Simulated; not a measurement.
# Cd2P2Se6, a composed functional: a self-consistent calculation at fixed positions

Program: an electronic-structure code (development build), plane waves with its own PAW datasets. The cell is a known structure type with other elements put in, at an estimated volume. It was generated, and needn't be a real material.

## Input

Lengths are in Å, energies in eV and positions fractional. Keys for the starting density, mixing and convergence are left out.

```yaml
crystal:
  lattice:
    - [3.285473, 5.690604, 0.0]
    - [-3.285473, 5.690604, 0.0]
    - [-3.285473, 1.896864, 6.858815]
  atoms:
    - { symbol: Cd, position: [0.3291, 0.3418, 0.9873] }
    - { symbol: Cd, position: [0.67128, 0.65744, 0.01394] }
    - { symbol: P, position: [0.0567, 0.8866, 0.17] }
    - { symbol: P, position: [0.9424, 0.1152, 0.8271] }
    - { symbol: Se, position: [0.7651, 0.1362, 0.2603] }
    - { symbol: Se, position: [0.0987, 0.5048, 0.2603] }
    - { symbol: Se, position: [0.3965, 0.8384, 0.2603] }
    - { symbol: Se, position: [0.2303, 0.8648, 0.7413] }
    - { symbol: Se, position: [0.9049, 0.489, 0.7413] }
    - { symbol: Se, position: [0.6061, 0.1636, 0.7413] }
kpoints:
  mp_grid: { grid: [2, 2, 2], shift: [0, 0, 0] }
magnetization:
  spin_polarized: false
scf:
  occupations: { method: fermi_dirac }
hamiltonian:
  pseudopotentials: { kind: paw }
  xc: { exchange: pbe, correlation: pbe, exx: { coeff: 0.159 } }
basis:
  ecutwfc: 420
```

## Result

The hybrid ran on the mesh above. Its free energy and density were then corrected to a 4×4×3 mesh, by adding the change that a PBE run showed between the two meshes.

- Free energy: -50848.0004 eV per cell, -5084.8000 eV per atom (its zero depends on the PAW datasets)
- Valence electrons: 146
- k-points at the start of the run: 8
- Spin: not polarised

Electrons near each atom are the smooth valence density's integral over a sphere (radii in Å: Cd 1.40, P 1.39, Se 1.40). The spheres may overlap, only waves up to 11 Å⁻¹ are summed, and the values aren't ionic charges.

| Atom | Electrons |
|---|---|
| Cd 1 | 18.55 |
| Cd 2 | 18.54 |
| P 3 | 5.12 |
| P 4 | 5.25 |
| Se 5 | 15.10 |
| Se 6 | 15.10 |
| Se 7 | 15.10 |
| Se 8 | 15.13 |
| Se 9 | 15.13 |
| Se 10 | 15.13 |

Long-wave Fourier components of the smooth valence density, as the integral over the cell of the density times exp(-iG·r), in electrons:

| h k l | d, Å | Re | Im |
|---|---|---|---|
| 0 0 1 | 6.859 | 34.8 | -0.08 |
| 0 1 1 | 5.485 | -6.01 | 0.01 |
| 1 0 0 | 5.485 | -6.02 | 0.00 |
| 1 1 0 | 5.485 | -6.02 | 0.00 |
| 0 1 0 | 4.980 | -8.61 | -0.76 |
| 1 0 -1 | 4.980 | -8.61 | -0.77 |
| 1 1 1 | 4.980 | -8.61 | 0.77 |
| 1 1 -1 | 3.816 | -16.5 | -0.74 |
| 0 1 2 | 3.816 | -16.5 | 0.74 |
| 1 0 1 | 3.816 | -16.5 | 0.74 |
| 0 0 2 | 3.429 | -43.5 | 0.43 |
| 0 1 -1 | 3.335 | -22.2 | -0.05 |
| 1 0 -2 | 3.335 | -22.2 | -0.06 |
| 1 1 2 | 3.335 | -22.2 | 0.06 |

This state isn't known to be the ground state.
